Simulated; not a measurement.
# YPd3, a composed functional: a self-consistent calculation at fixed positions

Program: an electronic-structure code (development build), plane waves with its own PAW datasets. The cell matches entry 1523569 of the Crystallography Open Database, at 1.029 times its volume per atom.

## Input

Lengths are in Å, energies in eV and positions fractional. Keys for the starting density, mixing and convergence are left out.

```yaml
crystal:
  lattice:
    - [4.09997839, 0.0, 0.0]
    - [0.0, 4.09997839, 0.0]
    - [0.0, 0.0, 4.09997839]
  atoms:
    - { symbol: "Y", position: [0.0, 0.0, 0.0] }
    - { symbol: Pd, position: [0.0, 0.5, 0.5], spin: 1.0 }
    - { symbol: Pd, position: [0.5, 0.0, 0.5], spin: 1.0 }
    - { symbol: Pd, position: [0.5, 0.5, 0.0], spin: 1.0 }
kpoints:
  mp_grid: { grid: [3, 3, 3], shift: [0, 0, 0] }
magnetization:
  spin_polarized: true
scf:
  occupations: { method: fermi_dirac }
hamiltonian:
  pseudopotentials: { kind: paw }
  xc:
    exchange: pbe
    correlation: pbe
    exx: [{ coeff: 0.275, omega: 0.477 }, { coeff: 0.038 }]
basis:
  ecutwfc: 420
```

## Result

The hybrid ran on the mesh above. Its free energy and density were then corrected to a 5×5×5 mesh, by adding the change that a PBE run showed between the two meshes.

- Free energy: -24781.6574 eV per cell, -6195.4144 eV per atom (its zero depends on the PAW datasets)
- Valence electrons: 65
- k-points at the start of the run: 4
- Spin: collinear, with every site's spin moment under 0.01 μB

Electrons near each atom are the smooth valence density's integral over a sphere (radii in Å: Y 1.40, Pd 1.40). The spheres may overlap, only waves up to 11 Å⁻¹ are summed, and the values aren't ionic charges.

| Atom | Electrons |
|---|---|
| Y 1 | 8.97 |
| Pd 2 | 17.39 |
| Pd 3 | 17.39 |
| Pd 4 | 17.39 |

Long-wave Fourier components of the smooth valence density, as its integral over the cell times exp(-iG·r), in electrons:

| h k l | d, Å | Re | Im |
|---|---|---|---|
| 0 0 1 | 4.100 | -7.18 | 0.00 |
| 0 1 0 | 4.100 | -7.18 | 0.00 |
| 1 0 0 | 4.100 | -7.18 | 0.00 |
| 0 1 1 | 2.899 | -6.37 | 0.00 |
| 0 1 -1 | 2.899 | -6.37 | 0.00 |
| 1 0 1 | 2.899 | -6.37 | 0.00 |
| 1 0 -1 | 2.899 | -6.37 | 0.00 |
| 1 1 0 | 2.899 | -6.37 | 0.00 |
| 1 -1 0 | 2.899 | -6.37 | 0.00 |
| 1 1 1 | 2.367 | 31.6 | 0.00 |
| 1 1 -1 | 2.367 | 31.6 | 0.00 |
| 1 -1 1 | 2.367 | 31.6 | 0.00 |
| 1 -1 -1 | 2.367 | 31.6 | 0.00 |
| 0 0 2 | 2.050 | 26.1 | 0.00 |

This state isn't known to be the ground state.
